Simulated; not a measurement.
# Bi2Au2Eu2, PBE: a self-consistent calculation at fixed positions

Program: an electronic-structure code (development build), plane waves with its own PAW datasets. The cell is a known structure type with other elements put in, then strained and with its atoms displaced. It was generated, and needn't be a real material.

## Input

Lengths are in Å, energies in eV and positions fractional. Keys for the starting density, mixing and convergence are left out.

```yaml
crystal:
  lattice:
    - [2.406389, 4.133347, 0.006618]
    - [-2.451258, 4.159252, -0.015577]
    - [0.040339, -0.009401, 8.697281]
  atoms:
    - { symbol: Bi, position: [0.327882, 0.317078, 0.234689] }
    - { symbol: Bi, position: [0.686551, 0.646684, 0.799394] }
    - { symbol: Au, position: [0.388474, 0.324788, 0.777429] }
    - { symbol: Au, position: [0.622088, 0.756535, 0.260718] }
    - { symbol: Eu, position: [0.9659, 0.040212, 0.008741] }
    - { symbol: Eu, position: [0.049891, 0.972895, 0.48595] }
kpoints:
  mp_grid: { grid: [4, 4, 2], shift: [0.5, 0.5, 0.0] }
magnetization:
  spin_polarized: false
scf:
  occupations: { method: fermi_dirac }
  lower_state_search: "off"
hamiltonian:
  pseudopotentials: { kind: paw }
  xc: pbe
basis:
  ecutwfc: 420
```

## Result

- Free energy: -68613.7636 eV per cell, -11435.6273 eV per atom (its zero depends on the PAW datasets)
- Energy extrapolated to zero smearing: -68612.8418 eV per cell
- Valence electrons: 102
- k-points at the start of the run: 16
- Spin: not polarised

Electrons near each atom are the smooth valence density's integral over a sphere (radii in Å: Bi 1.40, Au 1.40, Eu 1.40). The spheres may overlap, only waves up to 11 Å⁻¹ are summed, and the values aren't ionic charges.

| Atom | Electrons |
|---|---|
| Bi 1 | 13.12 |
| Bi 2 | 13.00 |
| Au 3 | 17.90 |
| Au 4 | 18.03 |
| Eu 5 | 14.74 |
| Eu 6 | 14.66 |

Long-wave Fourier components of the smooth valence density, as its integral over the cell times exp(-iG·r), in electrons:

| h k l | d, Å | Re | Im |
|---|---|---|---|
| 0 0 1 | 8.697 | 7.44 | -3.05 |
| 0 0 2 | 4.348 | -23.5 | 12.1 |
| 0 1 0 | 4.211 | 7.08 | -0.66 |
| 1 0 0 | 4.172 | -7.36 | -0.02 |
| 1 1 0 | 4.146 | -1.49 | 1.15 |
| 0 1 -1 | 3.804 | -13.2 | 3.68 |
| 0 1 1 | 3.777 | 6.28 | -16.4 |
| 1 0 1 | 3.771 | -1.37 | 4.59 |
| 1 0 -1 | 3.751 | -3.42 | 6.81 |
| 1 1 -1 | 3.746 | 5.51 | -4.23 |
| 1 1 1 | 3.740 | -9.02 | 8.82 |
| 0 1 -2 | 3.039 | 34.2 | 2.65 |
| 1 0 2 | 3.021 | 38.2 | -5.55 |
| 0 1 2 | 3.011 | 26.6 | -3.84 |

This state isn't known to be the ground state.
